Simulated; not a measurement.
# Nd4Pd4P4, PBE: a self-consistent calculation at fixed positions

Program: an electronic-structure code (development build), plane waves with its own PAW datasets. The cell is disordered. It was generated, and needn't be a real material.

## Input

Lengths are in Å, energies in eV and positions fractional. Keys for the starting density, mixing and convergence are left out.

```yaml
crystal:
  lattice:
    - [6.693911, 0.077857, 0.880781]
    - [-0.212658, 6.352114, 0.85829]
    - [0.191875, -0.071518, 5.918722]
  atoms:
    - { symbol: Nd, position: [0.318442, 0.575932, 0.768482] }
    - { symbol: Nd, position: [0.361491, 0.797798, 0.230556] }
    - { symbol: Nd, position: [0.824886, 0.253759, 0.397777] }
    - { symbol: Nd, position: [0.817206, 0.901229, 0.949981] }
    - { symbol: Pd, position: [0.260024, 0.345628, 0.377996] }
    - { symbol: Pd, position: [0.698429, 0.765742, 0.497447] }
    - { symbol: Pd, position: [0.186768, 0.143852, 0.957704] }
    - { symbol: Pd, position: [0.433073, 0.04515, 0.603818] }
    - { symbol: P, position: [0.910141, 0.479692, 0.901064] }
    - { symbol: P, position: [0.090376, 0.962573, 0.551454] }
    - { symbol: P, position: [0.580659, 0.253592, 0.849777] }
    - { symbol: P, position: [0.019175, 0.605143, 0.497648] }
kpoints:
  mp_grid: { grid: [3, 3, 3], shift: [0.5, 0.0, 0.0] }
magnetization:
  spin_polarized: false
scf:
  occupations: { method: fermi_dirac }
  lower_state_search: "off"
hamiltonian:
  pseudopotentials: { kind: paw }
  xc: pbe
basis:
  ecutwfc: 420
```

## Result

- Free energy: -60238.7356 eV per cell, -5019.8946 eV per atom (its zero depends on the PAW datasets)
- Energy extrapolated to zero smearing: -60237.6428 eV per cell
- Valence electrons: 148
- k-points at the start of the run: 14
- Spin: not polarised

Electrons near each atom are the smooth valence density's integral over a sphere (radii in Å: Nd 1.40, Pd 1.40, P 1.39). The spheres may overlap, only waves up to 11 Å⁻¹ are summed, and the values aren't ionic charges.

| Atom | Electrons |
|---|---|
| Nd 1 | 11.70 |
| Nd 2 | 11.72 |
| Nd 3 | 11.59 |
| Nd 4 | 11.64 |
| Pd 5 | 17.34 |
| Pd 6 | 17.38 |
| Pd 7 | 17.28 |
| Pd 8 | 17.56 |
| P 9 | 4.43 |
| P 10 | 4.75 |
| P 11 | 4.55 |
| P 12 | 4.89 |

Long-wave Fourier components of the smooth valence density, as its integral over the cell times exp(-iG·r), in electrons:

| h k l | d, Å | Re | Im |
|---|---|---|---|
| 1 0 0 | 6.660 | -9.83 | -19.7 |
| 0 1 0 | 6.365 | 17.0 | -4.25 |
| 0 0 1 | 5.799 | -22.5 | 5.91 |
| 1 0 1 | 4.779 | 14.9 | -13.0 |
| 1 -1 0 | 4.658 | 14.4 | 14.6 |
| 0 1 1 | 4.576 | 3.26 | 2.99 |
| 1 1 0 | 4.547 | -28.4 | -4.38 |
| 1 0 -1 | 4.057 | 15.9 | -2.80 |
| 0 1 -1 | 4.046 | 8.38 | -11.2 |
| 1 1 1 | 3.986 | 9.64 | -7.60 |
| 1 -1 1 | 3.676 | 19.5 | -2.91 |
| 1 -1 -1 | 3.589 | -0.21 | -4.88 |
| 2 0 0 | 3.330 | -33.1 | 16.2 |
| 1 1 -1 | 3.275 | 22.8 | 0.43 |

This state isn't known to be the ground state.
